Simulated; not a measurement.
# BaNd2NiO5, r2SCAN +U: a self-consistent calculation at fixed positions

Program: an electronic-structure code (development build), plane waves with its own PAW datasets. The cell is strained, with displaced atoms. It was generated, and needn't be a real material.

## Input

Lengths are in Å, energies in eV and positions fractional. Keys for the starting density, mixing and convergence are left out.

```yaml
crystal:
  lattice:
    - [-0.008375, 6.019645, -0.011666]
    - [3.878896, -0.005406, -0.006353]
    - [1.944924, 3.018574, -5.942067]
  atoms:
    - { symbol: Ba, position: [0.995524, 0.996175, 0.005189] }
    - { symbol: Nd, position: [0.703628, 0.204583, 0.595116] }
    - { symbol: Nd, position: [0.299162, 0.788738, 0.398392] }
    - { symbol: Ni, position: [0.500316, 0.480175, 0.019696] }
    - { symbol: O, position: [0.110911, 0.356529, 0.282794] }
    - { symbol: O, position: [0.601641, 0.366947, 0.286762] }
    - { symbol: O, position: [0.861295, 0.641578, 0.717074] }
    - { symbol: O, position: [0.387158, 0.637786, 0.725941] }
    - { symbol: O, position: [0.495042, 0.983853, 0.002404] }
kpoints:
  mp_grid: { grid: [4, 5, 3], shift: [0.5, 0.5, 0.5] }
magnetization:
  spin_polarized: false
scf:
  occupations: { method: fermi_dirac }
hamiltonian:
  pseudopotentials: { kind: paw }
  xc: r2scan
  hubbard:
    projectors: all-electron-ortho-atomic
    sites:
      - { species: Nd, l: f, u_eff: 3.41 }
      - { species: Ni, l: d, u_eff: 1.11 }
basis:
  ecutwfc: 500
```

## Result

- Free energy: -29345.6925 eV per cell, -3260.6325 eV per atom (its zero depends on the PAW datasets)
- Energy extrapolated to zero smearing: -29345.5270 eV per cell
- Valence electrons: 86
- k-points at the start of the run: 30
- Spin: not polarised

Electrons near each atom are the smooth valence density's integral over a sphere (radii in Å: Ba 1.40, Nd 1.40, Ni 1.38, O 0.95). The spheres may overlap, only waves up to 11 Å⁻¹ are summed, and the values aren't ionic charges.

| Atom | Electrons |
|---|---|
| Ba 1 | 7.33 |
| Nd 2 | 11.50 |
| Nd 3 | 11.49 |
| Ni 4 | 17.80 |
| O 5 | 5.65 |
| O 6 | 5.66 |
| O 7 | 5.64 |
| O 8 | 5.61 |
| O 9 | 5.75 |

Eigenvalues of the Hubbard occupation matrices (for one spin):

- Nd 2 4f: 0.01 0.01 0.02 0.02 0.03 0.53 0.99
- Nd 3 4f: 0.01 0.01 0.01 0.02 0.03 0.56 0.99
- Ni 4 3d: 0.57 0.74 0.97 0.98 0.99

Long-wave Fourier components of the smooth valence density, as its integral over the cell times exp(-iG·r), in electrons:

| h k l | d, Å | Re | Im |
|---|---|---|---|
| 0 0 1 | 5.933 | 6.80 | -2.61 |
| 1 0 1 | 5.377 | -22.4 | 0.95 |
| 1 0 0 | 5.360 | -22.2 | 0.46 |
| 0 1 1 | 3.691 | -12.1 | 0.89 |
| 0 1 0 | 3.683 | -13.7 | -1.02 |
| 1 0 2 | 3.312 | -1.36 | 3.24 |
| 1 0 -1 | 3.300 | -2.37 | -1.90 |
| 1 -1 0 | 3.265 | 0.03 | -0.89 |
| 1 1 1 | 3.256 | -0.53 | -0.87 |
| 2 0 1 | 3.010 | 16.5 | -3.27 |
| 0 0 2 | 2.966 | 8.47 | -2.84 |
| 1 -1 -1 | 2.861 | 21.6 | -0.10 |
| 1 1 2 | 2.861 | 21.3 | -0.31 |
| 1 -1 1 | 2.860 | 21.5 | -2.49 |

This state isn't known to be the ground state.
